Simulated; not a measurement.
# K2PtS2, a composed functional: a self-consistent calculation at fixed positions

Program: an electronic-structure code (development build), plane waves with its own PAW datasets. The cell is disordered. It was generated, and needn't be a real material.

## Input

Lengths are in Å, energies in eV and positions fractional. Keys for the starting density, mixing and convergence are left out.

```yaml
crystal:
  lattice:
    - [4.80015, 1.287425, -0.755119]
    - [0.922466, 5.193885, -0.332045]
    - [0.678338, 0.848059, 5.093807]
  atoms:
    - { symbol: K, position: [0.493067, 0.098564, 0.145925] }
    - { symbol: K, position: [0.003113, 0.50182, 0.577216] }
    - { symbol: Pt, position: [0.374956, 0.77341, 0.758128] }
    - { symbol: S, position: [0.636697, 0.211294, 0.634185] }
    - { symbol: S, position: [0.028656, 0.013992, 0.380143] }
kpoints:
  mp_grid: { grid: [4, 4, 4], shift: [0.5, 0.5, 0.0] }
magnetization:
  spin_polarized: false
scf:
  occupations: { method: gaussian, width: 0.2815 }
  lower_state_search: "off"
hamiltonian:
  pseudopotentials: { kind: paw }
  xc: { exchange: b88, correlation: pbe }
basis:
  ecutwfc: 420
```

## Result

- Free energy: -17458.5917 eV per cell, -3491.7183 eV per atom (its zero depends on the PAW datasets)
- Energy extrapolated to zero smearing: -17458.5249 eV per cell
- Valence electrons: 48
- k-points at the start of the run: 32
- Spin: not polarised

Electrons near each atom are the smooth valence density's integral over a sphere (radii in Å: K 1.40, Pt 1.40, S 1.32). The spheres may overlap, only waves up to 11 Å⁻¹ are summed, and the values aren't ionic charges.

| Atom | Electrons |
|---|---|
| K 1 | 7.99 |
| K 2 | 8.01 |
| Pt 3 | 16.81 |
| S 4 | 5.26 |
| S 5 | 5.34 |

Long-wave Fourier components of the smooth valence density, as the integral over the cell of the density times exp(-iG·r), in electrons:

| h k l | d, Å | Re | Im |
|---|---|---|---|
| 0 0 1 | 5.166 | -7.65 | 13.1 |
| 0 1 0 | 4.740 | 6.29 | 5.96 |
| 1 0 0 | 4.541 | -8.77 | -8.14 |
| 1 1 0 | 4.337 | 2.67 | -5.22 |
| 0 1 1 | 3.733 | -7.91 | -5.59 |
| 1 0 -1 | 3.474 | -16.0 | 3.67 |
| 1 1 1 | 3.460 | 8.80 | 7.80 |
| 1 0 1 | 3.351 | -3.34 | -6.67 |
| 0 1 -1 | 3.293 | 17.4 | 6.63 |
| 1 1 -1 | 3.199 | -9.86 | -7.07 |
| 1 -1 0 | 2.744 | -16.1 | 1.89 |
| 1 2 0 | 2.609 | 14.4 | 7.01 |
| 0 0 2 | 2.583 | -8.07 | -6.70 |
| 1 -1 -1 | 2.524 | 8.00 | 8.55 |

This state isn't known to be the ground state.
